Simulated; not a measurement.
# B2Sr2P4K4, r2SCAN: a self-consistent calculation at fixed positions

Program: an electronic-structure code (development build), plane waves with its own PAW datasets. The cell is a known structure type with other elements put in, at an estimated volume, with no exact symmetry. It was generated, and needn't be a real material.

## Input

Lengths are in Å, energies in eV and positions fractional. Keys for the starting density, mixing and convergence are left out.

```yaml
crystal:
  lattice:
    - [0.07106063, -0.01623078, 6.41858423]
    - [6.62176091, 0.05964981, 0.07341343]
    - [3.34069979, 7.26676915, -3.19095647]
  atoms:
    - { symbol: B, position: [0.742736, 0.506703, 0.971079] }
    - { symbol: B, position: [0.293612, 0.489082, 0.014124] }
    - { symbol: Sr, position: [0.22967, 0.014823, 0.006281] }
    - { symbol: Sr, position: [0.751536, 0.976789, 0.993009] }
    - { symbol: P, position: [0.582215, 0.603926, 0.192218] }
    - { symbol: P, position: [0.4452, 0.404682, 0.824392] }
    - { symbol: P, position: [0.923619, 0.769588, 0.821686] }
    - { symbol: P, position: [0.0886, 0.205493, 0.188471] }
    - { symbol: K, position: [0.811742, 0.447111, 0.627757] }
    - { symbol: K, position: [0.177139, 0.581695, 0.35181] }
    - { symbol: K, position: [0.655843, 0.057565, 0.357811] }
    - { symbol: K, position: [0.310305, 0.946107, 0.631814] }
kpoints:
  mp_grid: { grid: [3, 3, 3], shift: [0.5, 0.0, 0.5] }
magnetization:
  spin_polarized: false
scf:
  occupations: { method: fermi_dirac }
  lower_state_search: "off"
hamiltonian:
  pseudopotentials: { kind: paw }
  xc: r2scan
basis:
  ecutwfc: 500
```

## Result

- Free energy: -16630.0721 eV per cell, -1385.8393 eV per atom (its zero depends on the PAW datasets)
- Energy extrapolated to zero smearing: -16630.0029 eV per cell
- Valence electrons: 82
- k-points at the start of the run: 14
- Spin: not polarised

Electrons near each atom are the smooth valence density's integral over a sphere (radii in Å: B 1.15, Sr 1.40, P 1.39, K 1.40). The spheres may overlap, only waves up to 11 Å⁻¹ are summed, and the values aren't ionic charges.

| Atom | Electrons |
|---|---|
| B 1 | 2.27 |
| B 2 | 2.20 |
| Sr 3 | 8.22 |
| Sr 4 | 8.22 |
| P 5 | 4.41 |
| P 6 | 4.48 |
| P 7 | 4.41 |
| P 8 | 4.38 |
| K 9 | 7.87 |
| K 10 | 7.86 |
| K 11 | 7.86 |
| K 12 | 7.86 |

Long-wave Fourier components of the smooth valence density, as its integral over the cell times exp(-iG·r), in electrons:

| h k l | d, Å | Re | Im |
|---|---|---|---|
| 0 0 1 | 7.228 | 8.71 | -1.12 |
| 0 1 1 | 6.060 | 6.16 | -0.91 |
| 0 1 0 | 5.978 | 6.22 | 1.74 |
| 1 0 -1 | 5.877 | 3.03 | -0.31 |
| 1 0 0 | 5.854 | -0.77 | 0.02 |
| 1 1 0 | 4.660 | -0.78 | -0.77 |
| 1 -1 -1 | 4.557 | 1.41 | 0.28 |
| 1 1 1 | 3.932 | 9.81 | 1.78 |
| 0 1 2 | 3.930 | 8.57 | -0.83 |
| 1 1 -1 | 3.901 | -7.45 | 0.55 |
| 1 -1 -2 | 3.884 | 11.5 | 0.72 |
| 1 0 -2 | 3.863 | 2.48 | 1.58 |
| 0 1 -1 | 3.863 | 8.45 | 0.57 |
| 1 0 1 | 3.843 | -1.09 | 0.60 |

This state isn't known to be the ground state.
